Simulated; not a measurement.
# PdRb2Br6, r2SCAN: a self-consistent calculation at fixed positions

Program: an electronic-structure code (development build), plane waves with its own PAW datasets. The cell is a slab in vacuum. It was generated, and needn't be a real material.

## Input

Lengths are in Å, energies in eV and positions fractional. Keys for the starting density, mixing and convergence are left out.

```yaml
crystal:
  lattice:
    - [6.894858, 0.0, 0.0]
    - [-0.042594, 9.732598, 0.0]
    - [0.0, 0.0, 18.91393214]
  atoms:
    - { symbol: Pd, position: [0.11582, 0.132124, 0.45819758] }
    - { symbol: Rb, position: [0.640159, 0.386727, 0.44940417] }
    - { symbol: Rb, position: [0.640795, 0.876062, 0.45800204] }
    - { symbol: Br, position: [0.869419, 0.615126, 0.54929301] }
    - { symbol: Br, position: [0.125856, 0.381535, 0.45344456] }
    - { symbol: Br, position: [0.874881, 0.141087, 0.54717772] }
    - { symbol: Br, position: [0.109497, 0.87565, 0.45292391] }
    - { symbol: Br, position: [0.371835, 0.124955, 0.55039613] }
    - { symbol: Br, position: [0.388368, 0.632745, 0.55059583] }
kpoints:
  mp_grid: { grid: [3, 2, 1], shift: [0.0, 0.0, 0.0] }
magnetization:
  spin_polarized: false
scf:
  occupations: { method: cold, width: 0.0439 }
  lower_state_search: "off"
hamiltonian:
  pseudopotentials: { kind: paw }
  xc: r2scan
efield:
  axis: 3
  dipole_correction: true
  amplitude: 0.093
basis:
  ecutwfc: 500
```

## Result

- Free energy: -30304.7377 eV per cell, -3367.1931 eV per atom (its zero depends on the PAW datasets)
- Energy extrapolated to zero smearing: -30304.7361 eV per cell
- Valence electrons: 78
- k-points at the start of the run: 4
- Spin: not polarised

Electrons near each atom are the smooth valence density's integral over a sphere (radii in Å: Pd 1.40, Rb 1.40, Br 1.40). The spheres may overlap, only waves up to 11 Å⁻¹ are summed, and the values aren't ionic charges.

| Atom | Electrons |
|---|---|
| Pd 1 | 17.27 |
| Rb 2 | 7.46 |
| Rb 3 | 7.46 |
| Br 4 | 5.90 |
| Br 5 | 6.08 |
| Br 6 | 6.07 |
| Br 7 | 6.06 |
| Br 8 | 6.01 |
| Br 9 | 5.89 |

Long-wave Fourier components of the smooth valence density, as its integral over the cell times exp(-iG·r), in electrons:

| h k l | d, Å | Re | Im |
|---|---|---|---|
| 0 0 1 | 18.914 | -73.2 | -4.99 |
| 0 1 0 | 9.733 | 10.4 | -12.4 |
| 0 0 2 | 9.457 | 60.0 | 9.43 |
| 0 1 1 | 8.654 | -13.3 | 9.00 |
| 0 1 -1 | 8.654 | -6.74 | 14.6 |
| 1 0 0 | 6.895 | 11.4 | -7.23 |
| 0 1 2 | 6.782 | 15.1 | -4.87 |
| 0 1 -2 | 6.782 | 2.99 | -15.3 |
| 1 0 1 | 6.478 | -12.8 | 3.47 |
| 1 0 -1 | 6.478 | -8.83 | 10.2 |
| 0 0 3 | 6.305 | -41.9 | -12.9 |
| 1 -1 0 | 5.638 | 16.0 | 1.54 |
| 1 1 0 | 5.614 | 0.10 | -17.2 |
| 1 0 2 | 5.571 | 12.9 | 0.37 |

This state isn't known to be the ground state.
